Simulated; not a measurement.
# Se4Cu2O10, LDA: a self-consistent calculation at fixed positions

Program: an electronic-structure code (development build), plane waves with its own PAW datasets. The cell is strained, with displaced atoms. It was generated, and needn't be a real material.

## Input

Lengths are in Å, energies in eV and positions fractional. Keys for the starting density, mixing and convergence are left out.

```yaml
crystal:
  lattice:
    - [0.041772, 4.930735, 0.004407]
    - [6.300247, -2.412243, 0.010728]
    - [3.033777, 0.018919, -7.678168]
  atoms:
    - { symbol: Se, position: [0.182075, 0.286003, 0.166249] }
    - { symbol: Se, position: [0.911979, 0.72557, 0.315703] }
    - { symbol: Se, position: [0.808609, 0.758059, 0.810867] }
    - { symbol: Se, position: [0.068286, 0.270386, 0.676758] }
    - { symbol: Cu, position: [0.466672, 0.001471, 0.500664] }
    - { symbol: Cu, position: [0.485307, 0.978116, 0.009992] }
    - { symbol: O, position: [0.876375, 0.006875, 0.240261] }
    - { symbol: O, position: [0.100732, 0.018512, 0.739385] }
    - { symbol: O, position: [0.40238, 0.236875, 0.345005] }
    - { symbol: O, position: [0.116901, 0.750605, 0.155938] }
    - { symbol: O, position: [0.605318, 0.754057, 0.656416] }
    - { symbol: O, position: [0.850312, 0.242554, 0.823769] }
    - { symbol: O, position: [0.46077, 0.257128, 0.007427] }
    - { symbol: O, position: [0.155806, 0.746603, 0.497] }
    - { symbol: O, position: [0.615411, 0.760034, 0.986312] }
    - { symbol: O, position: [0.871627, 0.269617, 0.488619] }
kpoints:
  mp_grid: { grid: [4, 3, 3], shift: [0.5, 0.0, 0.0] }
magnetization:
  spin_polarized: false
scf:
  occupations: { method: methfessel_paxton, width: 0.0237 }
  lower_state_search: "off"
hamiltonian:
  pseudopotentials: { kind: paw }
  xc: lda
basis:
  ecutwfc: 420
```

## Result

- Free energy: -40178.7068 eV per cell, -2511.1692 eV per atom (its zero depends on the PAW datasets)
- Energy extrapolated to zero smearing: -40178.7068 eV per cell
- Valence electrons: 162
- k-points at the start of the run: 18
- Spin: not polarised

Electrons near each atom are the smooth valence density's integral over a sphere (radii in Å: Se 1.40, Cu 1.40, O 0.95). The spheres may overlap, only waves up to 11 Å⁻¹ are summed, and the values aren't ionic charges.

| Atom | Electrons |
|---|---|
| Se 1 | 15.26 |
| Se 2 | 16.21 |
| Se 3 | 16.77 |
| Se 4 | 17.23 |
| Cu 5 | 19.02 |
| Cu 6 | 18.93 |
| O 7 | 5.65 |
| O 8 | 5.91 |
| O 9 | 5.61 |
| O 10 | 5.84 |
| O 11 | 5.75 |
| O 12 | 5.90 |
| O 13 | 5.48 |
| O 14 | 5.54 |
| O 15 | 5.70 |
| O 16 | 5.55 |

Long-wave Fourier components of the smooth valence density, as its integral over the cell times exp(-iG·r), in electrons:

| h k l | d, Å | Re | Im |
|---|---|---|---|
| 0 0 1 | 7.684 | -0.33 | -0.33 |
| 0 1 0 | 5.883 | 39.4 | 1.60 |
| 0 1 1 | 5.807 | 1.06 | 4.75 |
| 1 0 0 | 4.574 | 4.05 | -0.07 |
| 1 -1 0 | 4.521 | 1.01 | 1.04 |
| 1 0 1 | 4.198 | -27.9 | 4.10 |
| 1 -1 -1 | 4.164 | 29.9 | 1.10 |
| 0 1 -1 | 4.016 | 0.59 | -0.23 |
| 0 1 2 | 3.944 | 4.15 | -0.13 |
| 0 0 2 | 3.842 | 2.90 | -5.48 |
| 1 0 -1 | 3.708 | 2.50 | 2.31 |
| 1 -1 1 | 3.675 | -6.37 | 7.69 |
| 1 1 1 | 3.207 | 19.4 | 6.70 |
| 1 0 2 | 3.169 | -80.9 | -10.3 |

This state isn't known to be the ground state.
